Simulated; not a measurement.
# Cl6Dy2, PBE: a self-consistent calculation at fixed positions

Program: an electronic-structure code (development build), plane waves with its own PAW datasets. The cell is disordered. It was generated, and needn't be a real material.

## Input

Lengths are in Å, energies in eV and positions fractional. Keys for the starting density, mixing and convergence are left out.

```yaml
crystal:
  lattice:
    - [5.645827, -0.452043, 0.553854]
    - [0.250442, 6.328968, 0.306537]
    - [0.268005, -0.778411, 5.383079]
  atoms:
    - { symbol: Cl, position: [0.03568, 0.124454, 0.593891] }
    - { symbol: Cl, position: [0.078476, 0.892554, 0.074284] }
    - { symbol: Cl, position: [0.356309, 0.165112, 0.871301] }
    - { symbol: Cl, position: [0.746431, 0.873321, 0.825185] }
    - { symbol: Cl, position: [0.317488, 0.558616, 0.982092] }
    - { symbol: Cl, position: [0.00292, 0.69386, 0.461126] }
    - { symbol: Dy, position: [0.507352, 0.89686, 0.365903] }
    - { symbol: Dy, position: [0.794684, 0.374835, 0.083182] }
kpoints:
  mp_grid: { grid: [3, 3, 4], shift: [0.0, 0.0, 0.5] }
magnetization:
  spin_polarized: false
scf:
  occupations: { method: fermi_dirac }
  lower_state_search: "off"
hamiltonian:
  pseudopotentials: { kind: paw }
  xc: pbe
basis:
  ecutwfc: 420
```

## Result

- Free energy: -27685.2744 eV per cell, -3460.6593 eV per atom (its zero depends on the PAW datasets)
- Energy extrapolated to zero smearing: -27684.4163 eV per cell
- Valence electrons: 82
- k-points at the start of the run: 18
- Spin: not polarised

Electrons near each atom are the smooth valence density's integral over a sphere (radii in Å: Cl 1.28, Dy 1.40). The spheres may overlap, only waves up to 11 Å⁻¹ are summed, and the values aren't ionic charges.

| Atom | Electrons |
|---|---|
| Cl 1 | 6.25 |
| Cl 2 | 6.25 |
| Cl 3 | 6.21 |
| Cl 4 | 6.28 |
| Cl 5 | 6.20 |
| Cl 6 | 6.25 |
| Dy 7 | 17.71 |
| Dy 8 | 17.70 |

Long-wave Fourier components of the smooth valence density, as the integral over the cell of the density times exp(-iG·r), in electrons:

| h k l | d, Å | Re | Im |
|---|---|---|---|
| 0 1 0 | 6.312 | 10.2 | 4.66 |
| 1 0 0 | 5.620 | -1.65 | 8.75 |
| 0 0 1 | 5.357 | 10.3 | -11.6 |
| 0 1 -1 | 4.276 | -22.4 | -15.2 |
| 1 -1 0 | 4.242 | -15.2 | -0.06 |
| 1 0 1 | 4.215 | 10.5 | 12.4 |
| 1 1 0 | 4.154 | -4.44 | -13.0 |
| 0 1 1 | 3.917 | -10.5 | -12.2 |
| 1 -1 1 | 3.653 | -1.90 | 9.33 |
| 1 0 -1 | 3.610 | -1.35 | 0.42 |
| 1 1 1 | 3.375 | 3.38 | -1.22 |
| 1 1 -1 | 3.198 | 26.1 | -0.82 |
| 0 2 0 | 3.156 | 2.46 | 21.2 |
| 1 -1 -1 | 3.074 | -0.28 | -27.4 |

This state isn't known to be the ground state. Spin polarisation was switched off, and a magnetic state may lie much lower.
